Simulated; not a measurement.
# CmAs, PBE +U: a self-consistent calculation at fixed positions

Program: an electronic-structure code (development build), plane waves with its own PAW datasets. The cell is strained, with displaced atoms. It was generated, and needn't be a real material.

## Input

Lengths are in Å, energies in eV and positions fractional. Keys for the starting density, mixing and convergence are left out.

```yaml
crystal:
  lattice:
    - [-0.04769, 2.971192, 3.087457]
    - [3.037134, -0.014554, 3.054321]
    - [3.058218, 2.95914, -0.035638]
  atoms:
    - { symbol: Cm, position: [0.425284, 0.572605, 0.523407] }
    - { symbol: As, position: [0.031279, 0.044345, 0.892443] }
kpoints:
  mp_grid: { grid: [5, 5, 5], shift: [0.0, 0.0, 0.5] }
magnetization:
  spin_polarized: false
scf:
  occupations: { method: gaussian, width: 0.2275 }
hamiltonian:
  pseudopotentials: { kind: paw }
  xc: pbe
  hubbard:
    projectors: all-electron-ortho-atomic
    sites: [{ species: As, l: p, u_eff: 3.52 }]
basis:
  ecutwfc: 420
```

## Result

- Free energy: -21045.1769 eV per cell, -10522.5884 eV per atom (its zero depends on the PAW datasets)
- Energy extrapolated to zero smearing: -21044.8551 eV per cell
- Valence electrons: 33
- k-points at the start of the run: 63
- Spin: not polarised

Electrons near each atom are the smooth valence density's integral over a sphere (radii in Å: Cm 1.40, As 1.40). The spheres may overlap, only waves up to 11 Å⁻¹ are summed, and the values aren't ionic charges.

| Atom | Electrons |
|---|---|
| Cm 1 | 15.44 |
| As 2 | 14.24 |

Eigenvalues of the Hubbard occupation matrices (for one spin):

- As 2 4p: 0.61 0.62 0.63

Long-wave Fourier components of the smooth valence density, as its integral over the cell times exp(-iG·r), in electrons:

| h k l | d, Å | Re | Im |
|---|---|---|---|
| 1 0 0 | 3.549 | 1.05 | -7.29 |
| 0 0 1 | 3.530 | -2.29 | 8.69 |
| 0 1 0 | 3.499 | 0.79 | 1.82 |
| 1 1 1 | 3.477 | -0.03 | 3.70 |
| 1 1 0 | 3.088 | 19.0 | -4.61 |
| 0 1 1 | 3.071 | 17.5 | -1.55 |
| 1 0 1 | 2.972 | 17.9 | 7.65 |
| 1 0 -1 | 2.202 | 10.3 | -2.22 |
| 1 2 1 | 2.154 | 12.8 | -4.08 |
| 1 -1 0 | 2.145 | 11.3 | 5.60 |
| 0 1 -1 | 2.143 | 10.3 | -8.11 |
| 2 1 1 | 2.140 | 13.5 | 2.08 |
| 1 1 2 | 2.126 | 10.7 | 4.09 |
| 2 1 0 | 1.867 | 0.85 | -6.39 |

This state isn't known to be the ground state.
